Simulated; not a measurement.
# Sn4Sr2Cu2, PBE: a self-consistent calculation at fixed positions

Program: an electronic-structure code (development build), plane waves with its own PAW datasets. The cell is disordered. It was generated, and needn't be a real material.

## Input

Lengths are in Å, energies in eV and positions fractional. Keys for the starting density, mixing and convergence are left out.

```yaml
crystal:
  lattice:
    - [6.840292, -0.84527, 0.250301]
    - [-0.447229, 5.720261, -0.035752]
    - [-0.17682, -0.189398, 5.598536]
  atoms:
    - { symbol: Sn, position: [0.898596, 0.425546, 0.874067] }
    - { symbol: Sn, position: [0.289153, 0.71687, 0.417314] }
    - { symbol: Sr, position: [0.732227, 0.565018, 0.380267] }
    - { symbol: Sr, position: [0.066941, 0.961459, 0.888444] }
    - { symbol: Sn, position: [0.054493, 0.208956, 0.398373] }
    - { symbol: Sn, position: [0.483598, 0.306872, 0.934078] }
    - { symbol: Cu, position: [0.677867, 0.053595, 0.605393] }
    - { symbol: Cu, position: [0.464675, 0.788116, 0.957706] }
kpoints:
  mp_grid: { grid: [3, 3, 3], shift: [0.0, 0.0, 0.0] }
magnetization:
  spin_polarized: false
scf:
  occupations: { method: fermi_dirac, width: 0.0636 }
  lower_state_search: "off"
hamiltonian:
  pseudopotentials: { kind: paw }
  xc: pbe
basis:
  ecutwfc: 420
```

## Result

- Free energy: -44435.2314 eV per cell, -5554.4039 eV per atom (its zero depends on the PAW datasets)
- Energy extrapolated to zero smearing: -44435.1965 eV per cell
- Valence electrons: 114
- k-points at the start of the run: 14
- Spin: not polarised

Electrons near each atom are the smooth valence density's integral over a sphere (radii in Å: Sn 1.40, Sr 1.40, Cu 1.40). The spheres may overlap, only waves up to 11 Å⁻¹ are summed, and the values aren't ionic charges.

| Atom | Electrons |
|---|---|
| Sn 1 | 12.38 |
| Sn 2 | 12.13 |
| Sr 3 | 8.11 |
| Sr 4 | 8.18 |
| Sn 5 | 12.23 |
| Sn 6 | 12.24 |
| Cu 7 | 18.33 |
| Cu 8 | 18.22 |

Long-wave Fourier components of the smooth valence density, as its integral over the cell times exp(-iG·r), in electrons:

| h k l | d, Å | Re | Im |
|---|---|---|---|
| 1 0 0 | 6.758 | -12.5 | 6.92 |
| 0 1 0 | 5.619 | 7.07 | -0.11 |
| 0 0 1 | 5.601 | 2.81 | 15.3 |
| 1 -1 0 | 4.819 | -20.3 | 19.0 |
| 1 0 1 | 4.316 | -27.3 | -14.1 |
| 1 0 -1 | 4.309 | -0.94 | 0.15 |
| 0 1 -1 | 4.041 | -15.5 | -3.61 |
| 1 1 0 | 3.950 | 9.12 | -16.6 |
| 0 1 1 | 3.896 | -3.71 | 15.9 |
| 1 -1 1 | 3.713 | 3.53 | -24.9 |
| 1 -1 -1 | 3.596 | 4.02 | -1.28 |
| 2 0 0 | 3.379 | 13.2 | -1.52 |
| 1 1 -1 | 3.266 | 9.51 | -11.3 |
| 1 1 1 | 3.191 | -12.7 | -16.8 |

This state isn't known to be the ground state.
